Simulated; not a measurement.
# Zr2Ge2Rh2, revPBE: a self-consistent calculation at fixed positions

Program: an electronic-structure code (development build), plane waves with its own PAW datasets. The cell is a known structure type with other elements put in, at an estimated volume. It was generated, and needn't be a real material.

## Input

Lengths are in Å, energies in eV and positions fractional. Keys for the starting density, mixing and convergence are left out.

```yaml
crystal:
  lattice:
    - [-2.09685879, 3.43217083, 3.5711086]
    - [4.19371658, 0.0, 0.0]
    - [2.09685879, 3.43217083, -3.5711086]
  atoms:
    - { symbol: Zr, position: [0.5913, 0.5913, 0.4087] }
    - { symbol: Zr, position: [0.2201, 0.7201, 0.7799] }
    - { symbol: Ge, position: [0.64643, 0.32323, 0.99997] }
    - { symbol: Ge, position: [3.0e-05, 0.32323, 0.35357] }
    - { symbol: Rh, position: [0.2028, 0.0, 0.2028] }
    - { symbol: Rh, position: [0.7972, 0.0, 0.7972] }
kpoints:
  mp_grid: { grid: [4, 5, 4], shift: [0.5, 0.5, 0.5] }
magnetization:
  spin_polarized: false
scf:
  occupations: { method: gaussian, width: 0.1657 }
hamiltonian:
  pseudopotentials: { kind: paw }
  xc: revpbe
basis:
  ecutwfc: 420
```

## Result

- Free energy: -29796.3603 eV per cell, -4966.0601 eV per atom (its zero depends on the PAW datasets)
- Energy extrapolated to zero smearing: -29796.3312 eV per cell
- Valence electrons: 86
- k-points at the start of the run: 26
- Spin: not polarised

Electrons near each atom are the smooth valence density's integral over a sphere (radii in Å: Zr 1.40, Ge 1.40, Rh 1.40). The spheres may overlap, only waves up to 11 Å⁻¹ are summed, and the values aren't ionic charges.

| Atom | Electrons |
|---|---|
| Zr 1 | 9.93 |
| Zr 2 | 9.96 |
| Ge 3 | 13.45 |
| Ge 4 | 13.45 |
| Rh 5 | 16.53 |
| Rh 6 | 16.53 |

Long-wave Fourier components of the smooth valence density, as its integral over the cell times exp(-iG·r), in electrons:

| h k l | d, Å | Re | Im |
|---|---|---|---|
| 1 0 0 | 4.949 | 7.15 | 5.58 |
| 0 0 1 | 4.949 | 7.15 | -5.58 |
| 1 -1 -1 | 3.616 | 7.85 | -8.22 |
| 0 1 0 | 3.616 | 7.85 | -8.22 |
| 1 -1 0 | 3.579 | -2.31 | 0.00 |
| 0 1 1 | 3.579 | -2.31 | 0.00 |
| 1 0 -1 | 3.571 | 7.96 | 7.82 |
| 1 0 1 | 3.432 | -18.8 | 0.00 |
| 1 1 0 | 2.528 | 16.2 | -8.71 |
| 1 -1 -2 | 2.528 | 16.2 | -8.71 |
| 2 -1 -1 | 2.528 | 16.2 | -8.71 |
| 0 1 -1 | 2.528 | 16.2 | -8.71 |
| 2 -1 0 | 2.490 | -14.8 | 16.3 |
| 0 1 2 | 2.490 | -14.8 | -16.3 |

This state isn't known to be the ground state.
